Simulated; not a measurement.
# Sn2Li5, HSE06: a self-consistent calculation at fixed positions

Program: an electronic-structure code (development build), plane waves with its own PAW datasets. The cell is strained, with displaced atoms. It was generated, and needn't be a real material.

## Input

Lengths are in Å, energies in eV and positions fractional. Keys for the starting density, mixing and convergence are left out.

```yaml
crystal:
  lattice:
    - [2.371322, 4.158011, -0.018574]
    - [-2.403024, 4.176314, 0.046279]
    - [-0.079872, -2.755802, 6.751015]
  atoms:
    - { symbol: Sn, position: [0.090626, 0.044174, 0.207736] }
    - { symbol: Sn, position: [0.896244, 0.94238, 0.781522] }
    - { symbol: Li, position: [0.508484, 0.468774, 0.492488] }
    - { symbol: Li, position: [0.217724, 0.194585, 0.610054] }
    - { symbol: Li, position: [0.766362, 0.81126, 0.372089] }
    - { symbol: Li, position: [0.35123, 0.34807, 0.053787] }
    - { symbol: Li, position: [0.609402, 0.665488, 0.936126] }
kpoints:
  mp_grid: { grid: [3, 3, 2], shift: [0, 0, 0] }
magnetization:
  spin_polarized: false
scf:
  occupations: { method: fermi_dirac }
hamiltonian:
  pseudopotentials: { kind: paw }
  xc: hse06
basis:
  ecutwfc: 420
```

## Result

The hybrid ran on the mesh above. Its free energy and density were then corrected to a 5×5×3 mesh, by adding the change that a PBE run showed between the two meshes.

- Free energy: -13083.2591 eV per cell, -1869.0370 eV per atom (its zero depends on the PAW datasets)
- Valence electrons: 43
- k-points at the start of the run: 10
- Spin: not polarised

Electrons near each atom are the smooth valence density's integral over a sphere (radii in Å: Sn 1.40, Li 1.40). The spheres may overlap, only waves up to 11 Å⁻¹ are summed, and the values aren't ionic charges.

| Atom | Electrons |
|---|---|
| Sn 1 | 12.27 |
| Sn 2 | 12.26 |
| Li 3 | 2.49 |
| Li 4 | 2.68 |
| Li 5 | 2.68 |
| Li 6 | 2.59 |
| Li 7 | 2.59 |

Long-wave Fourier components of the smooth valence density, as its integral over the cell times exp(-iG·r), in electrons:

| h k l | d, Å | Re | Im |
|---|---|---|---|
| 0 0 1 | 6.758 | 4.12 | 0.01 |
| 0 1 0 | 4.092 | 16.5 | 0.47 |
| 1 1 -1 | 4.077 | 15.4 | 0.57 |
| 1 0 0 | 4.030 | 12.1 | 0.46 |
| 1 1 0 | 3.863 | 9.15 | 1.09 |
| 1 0 -1 | 3.851 | 11.8 | -0.23 |
| 0 1 -1 | 3.809 | 7.68 | 0.75 |
| 0 0 2 | 3.379 | -11.2 | -0.70 |
| 0 1 1 | 3.256 | -1.41 | 0.43 |
| 1 1 -2 | 3.209 | -2.71 | -0.14 |
| 1 0 1 | 3.170 | -5.74 | -0.80 |
| 1 0 -2 | 2.922 | -5.78 | 0.23 |
| 1 1 1 | 2.916 | -7.90 | -1.17 |
| 0 1 -2 | 2.864 | -8.81 | -0.41 |

This state isn't known to be the ground state.
